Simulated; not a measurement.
# KRhF3, r2SCAN: a self-consistent calculation at fixed positions

Program: an electronic-structure code (development build), plane waves with its own PAW datasets. The cell is a known structure type with other elements put in, at an estimated volume. It was generated, and needn't be a real material.

## Input

Lengths are in Å, energies in eV and positions fractional. Keys for the starting density, mixing and convergence are left out.

```yaml
crystal:
  lattice:
    - [2.912134, 1.681318, 2.636415]
    - [-2.912134, 1.681318, 2.636415]
    - [0.0, -3.362646, 2.636415]
  atoms:
    - { symbol: K, position: [0.0, 0.0, 0.0] }
    - { symbol: Rh, position: [0.483, 0.483, 0.483] }
    - { symbol: F, position: [0.544, 0.116, 0.544] }
    - { symbol: F, position: [0.544, 0.544, 0.116] }
    - { symbol: F, position: [0.116, 0.544, 0.544] }
kpoints:
  mp_grid: { grid: [4, 4, 4], shift: [0.5, 0.5, 0.5] }
magnetization:
  spin_polarized: false
scf:
  occupations: { method: fermi_dirac, width: 0.0141 }
  lower_state_search: "off"
hamiltonian:
  pseudopotentials: { kind: paw }
  xc: r2scan
basis:
  ecutwfc: 500
```

## Result

- Free energy: -10377.2499 eV per cell, -2075.4500 eV per atom (its zero depends on the PAW datasets)
- Energy extrapolated to zero smearing: -10377.2434 eV per cell
- Valence electrons: 47
- k-points at the start of the run: 10
- Spin: not polarised

Electrons near each atom are the smooth valence density's integral over a sphere (radii in Å: K 1.40, Rh 1.40, F 0.96). The spheres may overlap, only waves up to 11 Å⁻¹ are summed, and the values aren't ionic charges.

| Atom | Electrons |
|---|---|
| K 1 | 7.83 |
| Rh 2 | 20.03 |
| F 3 | 7.10 |
| F 4 | 7.10 |
| F 5 | 7.10 |

Long-wave Fourier components of the smooth valence density, as its integral over the cell times exp(-iG·r), in electrons:

| h k l | d, Å | Re | Im |
|---|---|---|---|
| 0 0 1 | 4.253 | -14.0 | -2.02 |
| 1 0 0 | 4.253 | -14.0 | -2.02 |
| 0 1 0 | 4.253 | -14.0 | -2.02 |
| 1 0 1 | 3.112 | 14.6 | 8.70 |
| 0 1 1 | 3.112 | 14.6 | 8.70 |
| 1 1 0 | 3.112 | 14.6 | 8.70 |
| 1 0 -1 | 2.912 | 11.1 | 0.00 |
| 0 1 -1 | 2.912 | 11.1 | 0.00 |
| 1 -1 0 | 2.912 | 11.1 | 0.00 |
| 1 1 1 | 2.636 | 0.02 | -17.5 |
| 1 1 -1 | 2.403 | 7.00 | -6.49 |
| 1 -1 1 | 2.403 | 7.00 | -6.49 |
| 1 -1 -1 | 2.403 | 7.00 | 6.49 |
| 0 0 2 | 2.126 | 18.3 | -7.22 |

This state isn't known to be the ground state.
